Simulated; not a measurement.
# CaTiO3, PBE: a self-consistent calculation at fixed positions

Program: an electronic-structure code (development build), plane waves with its own PAW datasets. The cell is strained, with displaced atoms. It was generated, and needn't be a real material.

## Input

Lengths are in Å, energies in eV and positions fractional. Keys for the starting density, mixing and convergence are left out.

```yaml
crystal:
  lattice:
    - [3.764254, -0.004651, -0.009327]
    - [-0.004651, 3.791682, 0.01936]
    - [-0.009327, 0.01936, 3.791764]
  atoms:
    - { symbol: Ca, position: [0.012156, 0.003854, 0.956122] }
    - { symbol: Ti, position: [0.475162, 0.541578, 0.50482] }
    - { symbol: O, position: [0.521144, 0.46545, 0.008762] }
    - { symbol: O, position: [0.993432, 0.510098, 0.479093] }
    - { symbol: O, position: [0.474969, 0.04502, 0.530216] }
kpoints:
  mp_grid: { grid: [5, 5, 5], shift: [0.0, 0.0, 0.0] }
magnetization:
  spin_polarized: false
scf:
  occupations: { method: fermi_dirac }
  lower_state_search: "off"
hamiltonian:
  pseudopotentials: { kind: paw }
  xc: pbe
basis:
  ecutwfc: 420
```

## Result

- Free energy: -6026.2020 eV per cell, -1205.2404 eV per atom (its zero depends on the PAW datasets)
- Energy extrapolated to zero smearing: -6026.2020 eV per cell
- Valence electrons: 40
- k-points at the start of the run: 63
- Spin: not polarised

Electrons near each atom are the smooth valence density's integral over a sphere (radii in Å: Ca 1.40, Ti 1.40, O 0.95). The spheres may overlap, only waves up to 11 Å⁻¹ are summed, and the values aren't ionic charges.

| Atom | Electrons |
|---|---|
| Ca 1 | 8.47 |
| Ti 2 | 12.64 |
| O 3 | 5.77 |
| O 4 | 5.80 |
| O 5 | 5.80 |

Long-wave Fourier components of the smooth valence density, as the integral over the cell of the density times exp(-iG·r), in electrons:

| h k l | d, Å | Re | Im |
|---|---|---|---|
| 0 0 1 | 3.792 | -6.97 | 2.11 |
| 0 1 0 | 3.792 | -6.64 | -0.19 |
| 1 0 0 | 3.764 | -6.66 | -1.74 |
| 0 1 1 | 2.695 | 7.54 | 0.90 |
| 1 0 -1 | 2.678 | 6.79 | 1.60 |
| 1 -1 0 | 2.675 | 7.01 | -1.25 |
| 1 1 0 | 2.668 | 7.36 | -0.23 |
| 0 1 -1 | 2.667 | 7.09 | -4.57 |
| 1 0 1 | 2.665 | 7.39 | 1.77 |
| 1 -1 -1 | 2.197 | 8.57 | -2.70 |
| 1 1 1 | 2.186 | 8.79 | 0.83 |
| 1 1 -1 | 2.178 | 8.60 | -0.92 |
| 1 -1 1 | 2.175 | 8.77 | -0.82 |
| 0 0 2 | 1.896 | 15.4 | 0.81 |

This state isn't known to be the ground state.
